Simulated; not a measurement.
# Pd4Lu4Cd2, a composed functional: a self-consistent calculation at fixed positions

Program: an electronic-structure code (development build), plane waves with its own PAW datasets. The cell is a known structure type with other elements put in, at an estimated volume. It was generated, and needn't be a real material.

## Input

Lengths are in Å, energies in eV and positions fractional. Keys for the starting density, mixing and convergence are left out.

```yaml
crystal:
  lattice:
    - [7.465658, 0.0, 0.0]
    - [0.0, 7.465658, 0.0]
    - [0.0, 0.0, 3.454699]
  atoms:
    - { symbol: Pd, position: [0.3717, 0.8717, 0.0] }
    - { symbol: Pd, position: [0.1283, 0.3717, 0.0] }
    - { symbol: Pd, position: [0.6283, 0.1283, 0.0] }
    - { symbol: Pd, position: [0.8717, 0.6283, 0.0] }
    - { symbol: Lu, position: [0.1684, 0.6684, 0.5] }
    - { symbol: Lu, position: [0.3316, 0.1684, 0.5] }
    - { symbol: Lu, position: [0.8316, 0.3316, 0.5] }
    - { symbol: Lu, position: [0.6684, 0.8316, 0.5] }
    - { symbol: Cd, position: [0.0, 0.0, 0.0] }
    - { symbol: Cd, position: [0.5, 0.5, 0.0] }
kpoints:
  mp_grid: { grid: [3, 3, 5], shift: [0.5, 0.5, 0.0] }
magnetization:
  spin_polarized: false
scf:
  occupations: { method: gaussian, width: 0.0911 }
  lower_state_search: "off"
hamiltonian:
  pseudopotentials: { kind: paw }
  xc: { exchange: { rpbe: 0.22, rpw86: 0.78 }, correlation: lyp }
basis:
  ecutwfc: 420
```

## Result

- Free energy: -103727.4826 eV per cell, -10372.7483 eV per atom (its zero depends on the PAW datasets)
- Energy extrapolated to zero smearing: -103727.4613 eV per cell
- Valence electrons: 212
- k-points at the start of the run: 9
- Spin: not polarised

Electrons near each atom are the smooth valence density's integral over a sphere (radii in Å: Pd 1.40, Lu 1.40, Cd 1.40). The spheres may overlap, only waves up to 11 Å⁻¹ are summed, and the values aren't ionic charges.

| Atom | Electrons |
|---|---|
| Pd 1 | 17.58 |
| Pd 2 | 17.58 |
| Pd 3 | 17.58 |
| Pd 4 | 17.58 |
| Lu 5 | 23.06 |
| Lu 6 | 23.06 |
| Lu 7 | 23.06 |
| Lu 8 | 23.06 |
| Cd 9 | 18.92 |
| Cd 10 | 18.92 |

Long-wave Fourier components of the smooth valence density, as its integral over the cell times exp(-iG·r), in electrons:

| h k l | d, Å | Re | Im |
|---|---|---|---|
| 1 1 0 | 5.279 | -15.9 | 0.00 |
| 1 -1 0 | 5.279 | -15.9 | 0.00 |
| 0 2 0 | 3.733 | -11.5 | 0.00 |
| 2 0 0 | 3.733 | -11.5 | 0.00 |
| 0 0 1 | 3.455 | 7.13 | 0.00 |
| 1 2 0 | 3.339 | -17.9 | 0.00 |
| 1 -2 0 | 3.339 | 17.9 | 0.00 |
| 2 1 0 | 3.339 | 17.9 | 0.00 |
| 2 -1 0 | 3.339 | -17.9 | 0.00 |
| 1 1 1 | 2.891 | 20.7 | 0.00 |
| 1 1 -1 | 2.891 | 20.7 | 0.00 |
| 1 -1 1 | 2.891 | 20.7 | 0.00 |
| 1 -1 -1 | 2.891 | 20.7 | 0.00 |
| 2 2 0 | 2.639 | 41.6 | 0.00 |

This state isn't known to be the ground state.
